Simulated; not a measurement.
# Cs2Ni2Cl6, PBE: a self-consistent calculation at fixed positions

Program: an electronic-structure code (development build), plane waves with its own PAW datasets. The cell is strained, with displaced atoms. It was generated, and needn't be a real material.

## Input

Lengths are in Å, energies in eV and positions fractional. Keys for the starting density, mixing and convergence are left out.

```yaml
crystal:
  lattice:
    - [3.635012, 6.29701, -0.002951]
    - [-3.638982, 6.299302, -0.003285]
    - [0.000278, -0.002989, 6.031771]
  atoms:
    - { symbol: Cs, position: [0.305784, 0.372101, 0.770111] }
    - { symbol: Cs, position: [0.64126, 0.676001, 0.232889] }
    - { symbol: Ni, position: [0.973958, 0.038011, 0.982403] }
    - { symbol: Ni, position: [0.995848, 0.99563, 0.524861] }
    - { symbol: Cl, position: [0.130704, 0.167918, 0.288704] }
    - { symbol: Cl, position: [0.820726, 0.345369, 0.785536] }
    - { symbol: Cl, position: [0.680901, 0.170692, 0.242507] }
    - { symbol: Cl, position: [0.835002, 0.853018, 0.792551] }
    - { symbol: Cl, position: [0.191399, 0.641088, 0.217683] }
    - { symbol: Cl, position: [0.328288, 0.874822, 0.725045] }
kpoints:
  mp_grid: { grid: [3, 3, 3], shift: [0.0, 0.0, 0.5] }
magnetization:
  spin_polarized: false
scf:
  occupations: { method: fermi_dirac }
  lower_state_search: "off"
hamiltonian:
  pseudopotentials: { kind: paw }
  xc: pbe
basis:
  ecutwfc: 420
```

## Result

- Free energy: -29507.8877 eV per cell, -2950.7888 eV per atom (its zero depends on the PAW datasets)
- Energy extrapolated to zero smearing: -29507.6762 eV per cell
- Valence electrons: 96
- k-points at the start of the run: 14
- Spin: not polarised

Electrons near each atom are the smooth valence density's integral over a sphere (radii in Å: Cs 1.40, Ni 1.38, Cl 1.28). The spheres may overlap, only waves up to 11 Å⁻¹ are summed, and the values aren't ionic charges.

| Atom | Electrons |
|---|---|
| Cs 1 | 6.69 |
| Cs 2 | 6.69 |
| Ni 3 | 17.26 |
| Ni 4 | 17.09 |
| Cl 5 | 6.17 |
| Cl 6 | 6.21 |
| Cl 7 | 6.16 |
| Cl 8 | 6.19 |
| Cl 9 | 6.15 |
| Cl 10 | 6.16 |

Long-wave Fourier components of the smooth valence density, as its integral over the cell times exp(-iG·r), in electrons:

| h k l | d, Å | Re | Im |
|---|---|---|---|
| 0 1 0 | 6.301 | 31.5 | -4.05 |
| 1 1 0 | 6.298 | 34.8 | -1.49 |
| 1 0 0 | 6.297 | 33.0 | 2.70 |
| 0 0 1 | 6.032 | 3.65 | 4.16 |
| 1 1 -1 | 4.358 | 1.35 | -0.63 |
| 0 1 -1 | 4.358 | -2.98 | -7.63 |
| 1 0 -1 | 4.357 | -0.17 | 0.18 |
| 0 1 1 | 4.356 | -2.21 | 2.08 |
| 1 0 1 | 4.355 | 0.78 | 9.74 |
| 1 1 1 | 4.354 | -0.50 | 3.46 |
| 1 2 0 | 3.637 | 27.3 | -7.32 |
| 1 -1 0 | 3.637 | 27.1 | 9.53 |
| 2 1 0 | 3.635 | 28.9 | 4.16 |
| 0 2 0 | 3.150 | 16.8 | -4.18 |

This state isn't known to be the ground state.
